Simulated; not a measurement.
# Zn2Ge2Pb7, r2SCAN: a self-consistent calculation at fixed positions

Program: an electronic-structure code (development build), plane waves with its own PAW datasets. The cell is a crystal's, with a point defect. It was generated, and needn't be a real material.

## Input

Lengths are in Å, energies in eV and positions fractional. Keys for the starting density, mixing and convergence are left out.

```yaml
crystal:
  lattice:
    - [3.862143, -0.003697, -0.013508]
    - [1.938482, -7.87562, -0.010775]
    - [0.037246, -0.005532, -10.931412]
  atoms:
    - { symbol: Zn, position: [0.669304, 0.683405, 0.758534] }
    - { symbol: Zn, position: [0.326608, 0.306305, 0.278512] }
    - { symbol: Ge, position: [0.206995, 0.551522, 0.479725] }
    - { symbol: Ge, position: [0.80086, 0.435572, 0.960266] }
    - { symbol: Pb, position: [0.024059, 0.951599, 0.734175] }
    - { symbol: Pb, position: [0.967354, 0.013715, 0.245011] }
    - { symbol: Pb, position: [0.119894, 0.796809, 0.955614] }
    - { symbol: Pb, position: [0.258386, 0.462713, 0.708228] }
    - { symbol: Pb, position: [0.672592, 0.542434, 0.17972] }
    - { symbol: Pb, position: [0.401008, 0.236567, 0.997287] }
    - { symbol: Pb, position: [0.587304, 0.762951, 0.510286] }
kpoints:
  mp_grid: { grid: [5, 3, 2], shift: [0.0, 0.5, 0.0] }
magnetization:
  spin_polarized: false
scf:
  occupations: { method: cold, width: 0.123 }
  lower_state_search: "off"
hamiltonian:
  pseudopotentials: { kind: paw }
  xc: r2scan
basis:
  ecutwfc: 500
```

## Result

- Free energy: -98697.3484 eV per cell, -8972.4862 eV per atom (its zero depends on the PAW datasets)
- Energy extrapolated to zero smearing: -98697.3506 eV per cell
- Valence electrons: 150
- k-points at the start of the run: 16
- Spin: not polarised

Electrons near each atom are the smooth valence density's integral over a sphere (radii in Å: Zn 1.40, Ge 1.40, Pb 1.40). The spheres may overlap, only waves up to 11 Å⁻¹ are summed, and the values aren't ionic charges.

| Atom | Electrons |
|---|---|
| Zn 1 | 11.42 |
| Zn 2 | 11.04 |
| Ge 3 | 13.02 |
| Ge 4 | 13.16 |
| Pb 5 | 12.05 |
| Pb 6 | 11.88 |
| Pb 7 | 12.03 |
| Pb 8 | 12.12 |
| Pb 9 | 12.07 |
| Pb 10 | 12.19 |
| Pb 11 | 12.19 |

Long-wave Fourier components of the smooth valence density, as its integral over the cell times exp(-iG·r), in electrons:

| h k l | d, Å | Re | Im |
|---|---|---|---|
| 0 0 1 | 10.931 | 12.3 | 7.25 |
| 0 1 0 | 7.874 | -27.1 | 13.8 |
| 0 1 1 | 6.392 | -19.3 | -19.9 |
| 0 1 -1 | 6.386 | 22.8 | -15.2 |
| 0 0 2 | 5.466 | -4.81 | 1.47 |
| 0 1 2 | 4.492 | -11.8 | 7.62 |
| 0 1 -2 | 4.488 | -14.9 | 3.70 |
| 0 2 0 | 3.937 | 9.78 | 8.87 |
| 1 1 0 | 3.753 | 4.51 | 6.12 |
| 1 0 0 | 3.749 | 1.97 | -7.58 |
| 0 2 1 | 3.705 | -12.9 | 8.81 |
| 0 2 -1 | 3.703 | -0.74 | 12.8 |
| 0 0 3 | 3.644 | 6.66 | 7.15 |
| 1 1 1 | 3.557 | 9.30 | -11.3 |

This state isn't known to be the ground state.
